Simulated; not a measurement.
# Sc4Hg4, r2SCAN with spin-orbit coupling: a self-consistent calculation at fixed positions

Program: an electronic-structure code (development build), plane waves with its own PAW datasets. The cell is strained, with displaced atoms. It was generated, and needn't be a real material.

## Input

Lengths are in Å, energies in eV and positions fractional. Keys for the starting density, mixing and convergence are left out.

```yaml
crystal:
  lattice:
    - [3.508039, 0.075314, -3.360044]
    - [0.156751, 6.737544, 0.006123]
    - [3.593071, 0.081437, 3.445076]
  atoms:
    - { symbol: Sc, position: [0.998883, 0.283166, 0.526907] }
    - { symbol: Sc, position: [0.989026, 0.736576, 0.496408] }
    - { symbol: Sc, position: [0.500374, 0.242521, 0.994162] }
    - { symbol: Sc, position: [0.4872, 0.752181, 0.011125] }
    - { symbol: Hg, position: [0.980458, 0.973671, 0.99015] }
    - { symbol: Hg, position: [0.016479, 0.506202, 0.019788] }
    - { symbol: Hg, position: [0.468254, 0.007903, 0.487836] }
    - { symbol: Hg, position: [0.530438, 0.514459, 0.470259] }
kpoints:
  mp_grid: { grid: [4, 3, 4], shift: [0.5, 0.5, 0.5] }
magnetization:
  noncollinear: true
  spin_orbit: true
scf:
  occupations: { method: fermi_dirac }
hamiltonian:
  pseudopotentials: { kind: paw_fr }
  xc: r2scan
basis:
  ecutwfc: 500
```

## Result

- Free energy: -63775.2875 eV per cell, -7971.9109 eV per atom (its zero depends on the PAW datasets)
- Energy extrapolated to zero smearing: -63775.1755 eV per cell
- Valence electrons: 124
- k-points at the start of the run: 24
- Spin: spinor wavefunctions, with every site's spin moment under 0.01 μB

Electrons near each atom are the smooth valence density's integral over a sphere (radii in Å: Sc 1.40, Hg 1.40). The spheres may overlap, only waves up to 11 Å⁻¹ are summed, and the values aren't ionic charges.

| Atom | Electrons |
|---|---|
| Sc 1 | 9.50 |
| Sc 2 | 9.54 |
| Sc 3 | 9.45 |
| Sc 4 | 9.54 |
| Hg 5 | 18.82 |
| Hg 6 | 18.88 |
| Hg 7 | 18.79 |
| Hg 8 | 18.89 |

Long-wave Fourier components of the smooth valence density, as its integral over the cell times exp(-iG·r), in electrons:

| h k l | d, Å | Re | Im |
|---|---|---|---|
| 0 1 0 | 6.732 | -2.38 | 4.61 |
| 0 0 1 | 4.971 | 0.27 | -4.44 |
| 1 0 0 | 4.851 | 0.43 | 0.16 |
| 0 1 1 | 4.063 | 4.84 | 6.48 |
| 1 1 0 | 3.994 | -3.51 | 0.05 |
| 0 1 -1 | 3.939 | -0.06 | -1.95 |
| 1 -1 0 | 3.881 | -2.47 | -5.05 |
| 1 0 1 | 3.547 | 27.0 | 3.39 |
| 1 0 -1 | 3.402 | 26.5 | -4.62 |
| 0 2 0 | 3.366 | 27.0 | 0.72 |
| 1 1 1 | 3.198 | 2.41 | 11.8 |
| 1 -1 1 | 3.081 | -0.38 | 5.72 |
| 1 -1 -1 | 3.037 | 1.33 | 4.16 |
| 1 1 -1 | 3.035 | 2.87 | 9.82 |

This state isn't known to be the ground state.
